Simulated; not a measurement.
# BaCo2Br2O8, BLYP +U: a self-consistent calculation at fixed positions

Program: an electronic-structure code (development build), plane waves with its own PAW datasets. The cell is a known structure type with other elements put in, at an estimated volume. It was generated, and needn't be a real material.

## Input

Lengths are in Å, energies in eV and positions fractional. Keys for the starting density, mixing and convergence are left out.

```yaml
crystal:
  lattice:
    - [2.51618057, 4.35815171, 0.0]
    - [-2.51618057, 4.35815171, 0.0]
    - [-2.51618057, 1.45271427, 8.12438022]
  atoms:
    - { symbol: Ba, position: [0.5, 0.0, 0.5], spin: 0.0 }
    - { symbol: Co, position: [0.33117, 0.33766, 0.99351], spin: 3.0 }
    - { symbol: Co, position: [0.66883, 0.66234, 0.00649], spin: 3.0 }
    - { symbol: Br, position: [0.07358, 0.85284, 0.22074], spin: 0.0 }
    - { symbol: Br, position: [0.92642, 0.14716, 0.77926], spin: 0.0 }
    - { symbol: O, position: [0.138, 0.724, 0.414], spin: 0.0 }
    - { symbol: O, position: [0.862, 0.276, 0.586], spin: 0.0 }
    - { symbol: O, position: [0.06129, 0.20042, 0.15537], spin: 0.0 }
    - { symbol: O, position: [0.73829, 0.90592, 0.15537], spin: 0.0 }
    - { symbol: O, position: [0.35579, 0.58292, 0.15537], spin: 0.0 }
    - { symbol: O, position: [0.93871, 0.79958, 0.84463], spin: 0.0 }
    - { symbol: O, position: [0.26171, 0.09408, 0.84463], spin: 0.0 }
    - { symbol: O, position: [0.64421, 0.41708, 0.84463], spin: 0.0 }
kpoints:
  mp_grid: { grid: [4, 5, 3], shift: [0.5, 0.5, 0.0] }
magnetization:
  spin_polarized: true
scf:
  occupations: { method: cold, width: 0.108 }
  lower_state_search: "off"
hamiltonian:
  pseudopotentials: { kind: paw }
  xc: blyp
  hubbard:
    projectors: all-electron-ortho-atomic
    sites: [{ species: Co, l: d, u_eff: 2.44 }]
basis:
  ecutwfc: 420
```

## Result

- Free energy: -26356.7304 eV per cell, -2027.4408 eV per atom (its zero depends on the PAW datasets)
- Energy extrapolated to zero smearing: -26356.7300 eV per cell
- Valence electrons: 106
- k-points at the start of the run: 30
- Spin: collinear
- Total spin moment of the cell: about 2.8 μB

Electrons near each atom are the smooth valence density's integral over a sphere (radii in Å: Ba 1.40, Co 1.39, Br 1.40, O 0.95). The spheres may overlap, only waves up to 11 Å⁻¹ are summed, and the values aren't ionic charges. The spin moments are the program's own, from other spheres that don't overlap.

| Atom | Electrons | Spin moment, μB |
|---|---|---|
| Ba 1 | 7.29 | 0.00 |
| Co 2 | 16.51 | 1.68 |
| Co 3 | 16.51 | 1.68 |
| Br 4 | 9.85 | -0.03 |
| Br 5 | 9.85 | -0.03 |
| O 6 | 5.89 | -0.04 |
| O 7 | 5.89 | -0.04 |
| O 8 | 5.83 | -0.07 |
| O 9 | 5.83 | -0.07 |
| O 10 | 5.83 | -0.07 |
| O 11 | 5.83 | -0.07 |
| O 12 | 5.83 | -0.07 |
| O 13 | 5.83 | -0.07 |

Long-wave Fourier components of the smooth valence density, as its integral over the cell times exp(-iG·r), in electrons:

| h k l | d, Å | Re | Im |
|---|---|---|---|
| 0 0 1 | 8.124 | 35.9 | 0.00 |
| 0 1 1 | 4.290 | -3.17 | 0.00 |
| 1 0 0 | 4.290 | -3.17 | 0.00 |
| 1 1 0 | 4.290 | -3.17 | 0.00 |
| 0 1 0 | 4.104 | -4.02 | 0.00 |
| 1 0 -1 | 4.104 | -4.02 | 0.00 |
| 1 1 1 | 4.104 | -4.02 | 0.00 |
| 0 0 2 | 4.062 | 19.8 | 0.00 |
| 0 1 2 | 3.545 | -19.0 | 0.00 |
| 1 0 1 | 3.545 | -19.0 | 0.00 |
| 1 1 -1 | 3.545 | -19.0 | 0.00 |
| 0 1 -1 | 3.249 | -25.1 | 0.00 |
| 1 0 -2 | 3.249 | -25.1 | 0.00 |
| 1 1 2 | 3.249 | -25.1 | 0.00 |

This state isn't known to be the ground state.
